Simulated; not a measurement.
# Ag, r2SCAN: a self-consistent calculation at fixed positions

Program: an electronic-structure code (development build), plane waves with its own PAW datasets. The system is an isolated atom, molecule or cluster in a periodic box.

## Input

Lengths are in Å, energies in eV and positions fractional. Keys for the starting density, mixing and convergence are left out.

```yaml
crystal:
  lattice:
    - [8.57059, 0.0, 0.0]
    - [0.0, 8.040979, 0.0]
    - [0.0, 0.0, 8.418946]
  atoms:
    - { symbol: Ag, position: [0.5, 0.5, 0.5], spin: 1.0 }
kpoints:
  mp_grid: { grid: [1, 1, 1], shift: [0.0, 0.0, 0.0] }
magnetization:
  spin_polarized: true
scf:
  occupations: { method: gaussian, width: 0.0186 }
hamiltonian:
  pseudopotentials: { kind: paw }
  xc: r2scan
basis:
  ecutwfc: 500
```

## Result

- Free energy: -7601.0964 eV per cell, -7601.0964 eV per atom (its zero depends on the PAW datasets)
- Energy extrapolated to zero smearing: -7601.0964 eV per cell
- Valence electrons: 19
- k-points at the start of the run: 1
- Spin: collinear
- Total spin moment of the cell: about -1.0 μB

Electrons near each atom are the smooth valence density's integral over a sphere (radii in Å: Ag 1.40). The spheres may overlap, only waves up to 11 Å⁻¹ are summed, and the values aren't ionic charges. The spin moments are the program's own, from other spheres that don't overlap.

| Atom | Electrons | Spin moment, μB |
|---|---|---|
| Ag 1 | 17.81 | -0.98 |

Long-wave Fourier components of the smooth valence density, as its integral over the cell times exp(-iG·r), in electrons:

| h k l | d, Å | Re | Im |
|---|---|---|---|
| 1 0 0 | 8.571 | -17.9 | 0.00 |
| 0 0 1 | 8.419 | -17.9 | 0.00 |
| 0 1 0 | 8.041 | -17.8 | 0.00 |
| 1 0 1 | 6.006 | 17.0 | 0.00 |
| 1 0 -1 | 6.006 | 17.0 | 0.00 |
| 1 1 0 | 5.864 | 16.9 | 0.00 |
| 1 -1 0 | 5.864 | 16.9 | 0.00 |
| 0 1 1 | 5.815 | 16.8 | 0.00 |
| 0 1 -1 | 5.815 | 16.8 | 0.00 |
| 1 1 1 | 4.812 | -16.0 | 0.00 |
| 1 1 -1 | 4.812 | -16.0 | 0.00 |
| 1 -1 1 | 4.812 | -16.0 | 0.00 |
| 1 -1 -1 | 4.812 | -16.0 | 0.00 |
| 2 0 0 | 4.285 | 15.4 | 0.00 |

This state isn't known to be the ground state.
